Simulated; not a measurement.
# Au2Cl4, a composed functional: a self-consistent calculation at fixed positions

Program: an electronic-structure code (development build), plane waves with its own PAW datasets. The cell is a known structure type with other elements put in, at an estimated volume. It was generated, and needn't be a real material.

## Input

Lengths are in Å, energies in eV and positions fractional. Keys for the starting density, mixing and convergence are left out.

```yaml
crystal:
  lattice:
    - [3.721093, 0.0, 0.0]
    - [0.0, 3.721093, 0.0]
    - [0.0, 0.0, 10.730829]
  atoms:
    - { symbol: Au, position: [0.0, 0.0, 0.0] }
    - { symbol: Au, position: [0.5, 0.5, 0.5] }
    - { symbol: Cl, position: [0.0, 0.5, 0.125] }
    - { symbol: Cl, position: [0.0, 0.5, 0.625] }
    - { symbol: Cl, position: [0.5, 0.0, 0.375] }
    - { symbol: Cl, position: [0.5, 0.0, 0.875] }
kpoints:
  mp_grid: { grid: [5, 5, 2], shift: [0.5, 0.5, 0.5] }
magnetization:
  spin_polarized: false
scf:
  occupations: { method: fermi_dirac }
  lower_state_search: "off"
hamiltonian:
  pseudopotentials: { kind: paw }
  xc: { exchange: r2scan, correlation: pbe }
basis:
  ecutwfc: 500
```

## Result

- Free energy: -30657.4137 eV per cell, -5109.5690 eV per atom (its zero depends on the PAW datasets)
- Energy extrapolated to zero smearing: -30657.3269 eV per cell
- Valence electrons: 66
- k-points at the start of the run: 6
- Spin: not polarised

Electrons near each atom are the smooth valence density's integral over a sphere (radii in Å: Au 1.40, Cl 1.28). The spheres may overlap, only waves up to 11 Å⁻¹ are summed, and the values aren't ionic charges.

| Atom | Electrons |
|---|---|
| Au 1 | 18.08 |
| Au 2 | 18.08 |
| Cl 3 | 6.37 |
| Cl 4 | 6.37 |
| Cl 5 | 6.37 |
| Cl 6 | 6.37 |

Long-wave Fourier components of the smooth valence density, as its integral over the cell times exp(-iG·r), in electrons:

| h k l | d, Å | Re | Im |
|---|---|---|---|
| 0 0 2 | 5.365 | 32.0 | 0.00 |
| 0 1 1 | 3.516 | 26.2 | 0.00 |
| 0 1 -1 | 3.516 | 26.2 | 0.00 |
| 1 0 1 | 3.516 | 26.2 | 0.00 |
| 1 0 -1 | 3.516 | 26.2 | 0.00 |
| 0 1 2 | 3.058 | 0.00 | 14.3 |
| 0 1 -2 | 3.058 | 0.00 | -14.3 |
| 1 0 2 | 3.058 | 0.00 | -14.3 |
| 1 0 -2 | 3.058 | 0.00 | 14.3 |
| 0 0 4 | 2.683 | 9.51 | 0.00 |
| 1 1 0 | 2.631 | 9.40 | 0.00 |
| 1 -1 0 | 2.631 | 9.40 | 0.00 |
| 0 1 3 | 2.579 | 20.3 | 0.00 |
| 0 1 -3 | 2.579 | 20.3 | 0.00 |

This state isn't known to be the ground state.
